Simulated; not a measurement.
# Bi2CdI2Se4, r2SCAN: a self-consistent calculation at fixed positions

Program: an electronic-structure code (development build), plane waves with its own PAW datasets. The cell is a crystal's, with a point defect. It was generated, and needn't be a real material.

## Input

Lengths are in Å, energies in eV and positions fractional. Keys for the starting density, mixing and convergence are left out.

```yaml
crystal:
  lattice:
    - [0.024919, 4.245483, -0.076559]
    - [6.807161, -2.082143, 0.031113]
    - [0.167018, 0.187065, -10.331401]
  atoms:
    - { symbol: Bi, position: [0.297514, 0.585453, 0.314899] }
    - { symbol: Bi, position: [0.757574, 0.454449, 0.668195] }
    - { symbol: Cd, position: [0.906261, 0.976769, 0.033561] }
    - { symbol: I, position: [0.316752, 0.716848, 0.945721] }
    - { symbol: I, position: [0.698846, 0.292572, 0.067004] }
    - { symbol: Se, position: [0.85484, 0.827556, 0.255983] }
    - { symbol: Se, position: [0.057131, 0.174572, 0.731963] }
    - { symbol: Se, position: [0.483993, 0.76886, 0.560202] }
    - { symbol: Se, position: [0.63644, 0.274763, 0.447559] }
kpoints:
  mp_grid: { grid: [5, 3, 2], shift: [0.5, 0.5, 0.5] }
magnetization:
  spin_polarized: false
scf:
  occupations: { method: fermi_dirac }
hamiltonian:
  pseudopotentials: { kind: paw }
  xc: r2scan
total_charge: -2
basis:
  ecutwfc: 500
```

## Result

- Free energy: -70046.7924 eV per cell, -7782.9769 eV per atom (its zero depends on the PAW datasets)
- Energy extrapolated to zero smearing: -70046.7916 eV per cell
- Valence electrons: 150
- k-points at the start of the run: 15
- Spin: not polarised

Electrons near each atom are the smooth valence density's integral over a sphere (radii in Å: Bi 1.40, Cd 1.40, I 1.40, Se 1.40). The spheres may overlap, only waves up to 11 Å⁻¹ are summed, and the values aren't ionic charges.

| Atom | Electrons |
|---|---|
| Bi 1 | 12.74 |
| Bi 2 | 12.75 |
| Cd 3 | 18.79 |
| I 4 | 15.21 |
| I 5 | 15.22 |
| Se 6 | 15.23 |
| Se 7 | 15.00 |
| Se 8 | 14.93 |
| Se 9 | 15.00 |

Long-wave Fourier components of the smooth valence density, as its integral over the cell times exp(-iG·r), in electrons:

| h k l | d, Å | Re | Im |
|---|---|---|---|
| 0 0 1 | 10.326 | 4.89 | -5.17 |
| 0 1 0 | 6.818 | 0.65 | 5.69 |
| 0 1 1 | 5.735 | 34.2 | 0.97 |
| 0 1 -1 | 5.646 | 5.79 | 5.89 |
| 0 0 2 | 5.163 | 15.6 | -13.2 |
| 0 1 2 | 4.150 | 0.01 | -6.11 |
| 0 1 -2 | 4.083 | 17.7 | 7.29 |
| 1 0 0 | 4.064 | 0.36 | 23.6 |
| 1 -1 0 | 4.039 | -0.92 | 16.6 |
| 1 0 1 | 3.834 | 33.9 | 2.03 |
| 1 -1 1 | 3.799 | 0.94 | 0.41 |
| 1 0 -1 | 3.732 | 11.5 | -2.49 |
| 1 -1 -1 | 3.724 | 11.3 | 8.75 |
| 0 0 3 | 3.442 | 32.0 | -5.57 |

This state isn't known to be the ground state.
